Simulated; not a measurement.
# Cr2Cl4Br, PBE: a self-consistent calculation at fixed positions

Program: an electronic-structure code (development build), plane waves with its own PAW datasets. The cell is a crystal's, with a point defect. It was generated, and needn't be a real material.

## Input

Lengths are in Å, energies in eV and positions fractional. Keys for the starting density, mixing and convergence are left out.

```yaml
crystal:
  lattice:
    - [6.232621, 0.053057, 0.026648]
    - [0.058829, 6.88983, -0.030542]
    - [0.015559, -0.016083, 3.632517]
  atoms:
    - { symbol: Cr, position: [0.997915, 0.996182, 0.008162] }
    - { symbol: Cr, position: [0.50292, 0.496497, 0.505782] }
    - { symbol: Cl, position: [0.287865, 0.367669, 0.007406] }
    - { symbol: Cl, position: [0.725257, 0.643116, 0.973853] }
    - { symbol: Cl, position: [0.782566, 0.135219, 0.490411] }
    - { symbol: Cl, position: [0.220424, 0.867242, 0.510573] }
    - { symbol: Br, position: [0.487607, 0.047701, 0.96998] }
kpoints:
  mp_grid: { grid: [3, 3, 5], shift: [0.5, 0.0, 0.5] }
magnetization:
  spin_polarized: false
scf:
  occupations: { method: fermi_dirac }
  lower_state_search: "off"
hamiltonian:
  pseudopotentials: { kind: paw }
  xc: pbe
basis:
  ecutwfc: 420
```

## Result

- Free energy: -13854.0475 eV per cell, -1979.1496 eV per atom (its zero depends on the PAW datasets)
- Energy extrapolated to zero smearing: -13853.7483 eV per cell
- Valence electrons: 63
- k-points at the start of the run: 23
- Spin: not polarised

Electrons near each atom are the smooth valence density's integral over a sphere (radii in Å: Cr 1.40, Cl 1.28, Br 1.40). The spheres may overlap, only waves up to 11 Å⁻¹ are summed, and the values aren't ionic charges.

| Atom | Electrons |
|---|---|
| Cr 1 | 12.97 |
| Cr 2 | 12.90 |
| Cl 3 | 6.24 |
| Cl 4 | 6.18 |
| Cl 5 | 6.26 |
| Cl 6 | 6.23 |
| Br 7 | 6.16 |

Long-wave Fourier components of the smooth valence density, as its integral over the cell times exp(-iG·r), in electrons:

| h k l | d, Å | Re | Im |
|---|---|---|---|
| 0 1 0 | 6.889 | 5.86 | -1.47 |
| 1 0 0 | 6.232 | -5.66 | 0.03 |
| 1 1 0 | 4.661 | 20.7 | 1.85 |
| 1 -1 0 | 4.583 | 21.1 | -2.40 |
| 0 0 1 | 3.632 | 3.71 | 1.09 |
| 0 2 0 | 3.444 | 21.0 | -0.99 |
| 0 1 -1 | 3.225 | 13.2 | 0.27 |
| 0 1 1 | 3.201 | 11.6 | -0.84 |
| 1 0 1 | 3.150 | 12.8 | -1.71 |
| 1 0 -1 | 3.126 | 13.4 | 1.25 |
| 2 0 0 | 3.116 | 8.75 | 1.06 |
| 1 2 0 | 3.037 | 11.3 | 0.78 |
| 1 -2 0 | 2.993 | -15.6 | -1.76 |
| 1 1 1 | 2.866 | -11.3 | 0.38 |

This state isn't known to be the ground state.
